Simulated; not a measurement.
# Pt3In3Y3, r2SCAN: a self-consistent calculation at fixed positions

Program: an electronic-structure code (development build), plane waves with its own PAW datasets. The cell is a known structure type with other elements put in, at an estimated volume. It was generated, and needn't be a real material.

## Input

Lengths are in Å, energies in eV and positions fractional. Keys for the starting density, mixing and convergence are left out.

```yaml
crystal:
  lattice:
    - [3.763326, 6.518271, 0.0]
    - [-3.763326, 6.518271, 0.0]
    - [0.0, 0.0, 3.893027]
  atoms:
    - { symbol: Pt, position: [0.0, 0.0, 0.5] }
    - { symbol: In, position: [0.245, 0.755, 0.0] }
    - { symbol: In, position: [0.755, 0.0, 0.0] }
    - { symbol: In, position: [0.0, 0.245, 0.0] }
    - { symbol: "Y", position: [0.585, 0.415, 0.5] }
    - { symbol: "Y", position: [0.415, 0.0, 0.5] }
    - { symbol: "Y", position: [0.0, 0.585, 0.5] }
    - { symbol: Pt, position: [0.3333, 0.3334, 0.0] }
    - { symbol: Pt, position: [0.6667, 0.6666, 0.0] }
kpoints:
  mp_grid: { grid: [3, 3, 5], shift: [0.0, 0.0, 0.0] }
magnetization:
  spin_polarized: false
scf:
  occupations: { method: fermi_dirac }
  lower_state_search: "off"
hamiltonian:
  pseudopotentials: { kind: paw }
  xc: r2scan
basis:
  ecutwfc: 500
```

## Result

- Free energy: -66035.0696 eV per cell, -7337.2300 eV per atom (its zero depends on the PAW datasets)
- Energy extrapolated to zero smearing: -66034.9685 eV per cell
- Valence electrons: 126
- k-points at the start of the run: 12
- Spin: not polarised

Electrons near each atom are the smooth valence density's integral over a sphere (radii in Å: Pt 1.40, In 1.40, Y 1.40). The spheres may overlap, only waves up to 11 Å⁻¹ are summed, and the values aren't ionic charges.

| Atom | Electrons |
|---|---|
| Pt 1 | 17.26 |
| In 2 | 11.68 |
| In 3 | 11.68 |
| In 4 | 11.68 |
| Y 5 | 8.86 |
| Y 6 | 8.86 |
| Y 7 | 8.86 |
| Pt 8 | 17.10 |
| Pt 9 | 17.10 |

Long-wave Fourier components of the smooth valence density, as its integral over the cell times exp(-iG·r), in electrons:

| h k l | d, Å | Re | Im |
|---|---|---|---|
| 0 1 0 | 6.518 | 5.52 | 0.00 |
| 1 1 0 | 6.518 | 5.54 | 0.00 |
| 1 0 0 | 6.518 | 5.54 | 0.00 |
| 0 0 1 | 3.893 | 20.8 | 0.00 |
| 1 2 0 | 3.763 | 22.5 | 5.02 |
| 1 -1 0 | 3.763 | 22.5 | 5.02 |
| 2 1 0 | 3.763 | 22.5 | -5.02 |
| 0 1 1 | 3.342 | -11.0 | 0.00 |
| 0 1 -1 | 3.342 | -11.0 | 0.00 |
| 1 0 1 | 3.342 | -11.0 | 0.00 |
| 1 0 -1 | 3.342 | -11.0 | 0.00 |
| 1 1 1 | 3.342 | -11.0 | 0.00 |
| 1 1 -1 | 3.342 | -11.0 | 0.00 |
| 0 2 0 | 3.259 | 3.14 | 0.00 |

This state isn't known to be the ground state.
